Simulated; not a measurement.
# Ga4H4Sr2, r2SCAN: a self-consistent calculation at fixed positions

Program: an electronic-structure code (development build), plane waves with its own PAW datasets. The cell is strained, with displaced atoms. It was generated, and needn't be a real material.

## Input

Lengths are in Å, energies in eV and positions fractional. Keys for the starting density, mixing and convergence are left out.

```yaml
crystal:
  lattice:
    - [2.192213, 3.792257, -4.684978]
    - [-2.200642, 3.798218, 0.000887]
    - [2.188479, 3.792291, 4.68326]
  atoms:
    - { symbol: Ga, position: [0.438604, 0.329295, 0.895816] }
    - { symbol: Ga, position: [0.940293, 0.327114, 0.403245] }
    - { symbol: Ga, position: [0.073713, 0.664808, 0.597614] }
    - { symbol: Ga, position: [0.564699, 0.677112, 0.097038] }
    - { symbol: H, position: [0.11087, 0.329851, 0.217228] }
    - { symbol: H, position: [0.6194, 0.319728, 0.722951] }
    - { symbol: H, position: [0.388903, 0.672892, 0.27307] }
    - { symbol: H, position: [0.888066, 0.669103, 0.777567] }
    - { symbol: Sr, position: [0.014217, 0.98269, 0.003887] }
    - { symbol: Sr, position: [0.498297, 4.9e-05, 0.503509] }
kpoints:
  mp_grid: { grid: [3, 5, 3], shift: [0.0, 0.0, 0.0] }
magnetization:
  spin_polarized: false
scf:
  occupations: { method: fermi_dirac, width: 0.0975 }
  lower_state_search: "off"
hamiltonian:
  pseudopotentials: { kind: paw }
  xc: r2scan
basis:
  ecutwfc: 500
```

## Result

- Free energy: -22340.1576 eV per cell, -2234.0158 eV per atom (its zero depends on the PAW datasets)
- Energy extrapolated to zero smearing: -22340.1473 eV per cell
- Valence electrons: 76
- k-points at the start of the run: 23
- Spin: not polarised

Electrons near each atom are the smooth valence density's integral over a sphere (radii in Å: Ga 1.40, H 0.66, Sr 1.40). The spheres may overlap, only waves up to 11 Å⁻¹ are summed, and the values aren't ionic charges.

| Atom | Electrons |
|---|---|
| Ga 1 | 12.29 |
| Ga 2 | 12.26 |
| Ga 3 | 12.26 |
| Ga 4 | 12.27 |
| H 5 | 0.68 |
| H 6 | 0.68 |
| H 7 | 0.69 |
| H 8 | 0.67 |
| Sr 9 | 8.02 |
| Sr 10 | 8.02 |

Long-wave Fourier components of the smooth valence density, as the integral over the cell of the density times exp(-iG·r), in electrons:

| h k l | d, Å | Re | Im |
|---|---|---|---|
| 1 0 0 | 5.901 | -0.23 | -1.45 |
| 0 0 1 | 5.897 | -0.23 | 0.46 |
| 1 0 -1 | 4.684 | -26.7 | 1.31 |
| 0 1 1 | 3.975 | 1.08 | 0.64 |
| 1 1 0 | 3.974 | -0.20 | 0.02 |
| 0 1 0 | 3.805 | -9.27 | 0.56 |
| 1 0 1 | 3.796 | -11.1 | -0.38 |
| 1 1 1 | 3.795 | -10.9 | 0.17 |
| 1 -1 -1 | 2.954 | 16.3 | -0.97 |
| 1 1 -1 | 2.953 | 33.1 | -0.48 |
| 2 0 0 | 2.950 | 34.0 | -2.03 |
| 0 1 2 | 2.949 | 33.9 | 0.63 |
| 2 1 0 | 2.949 | 17.7 | -0.79 |
| 0 0 2 | 2.948 | 17.9 | -0.29 |

This state isn't known to be the ground state.
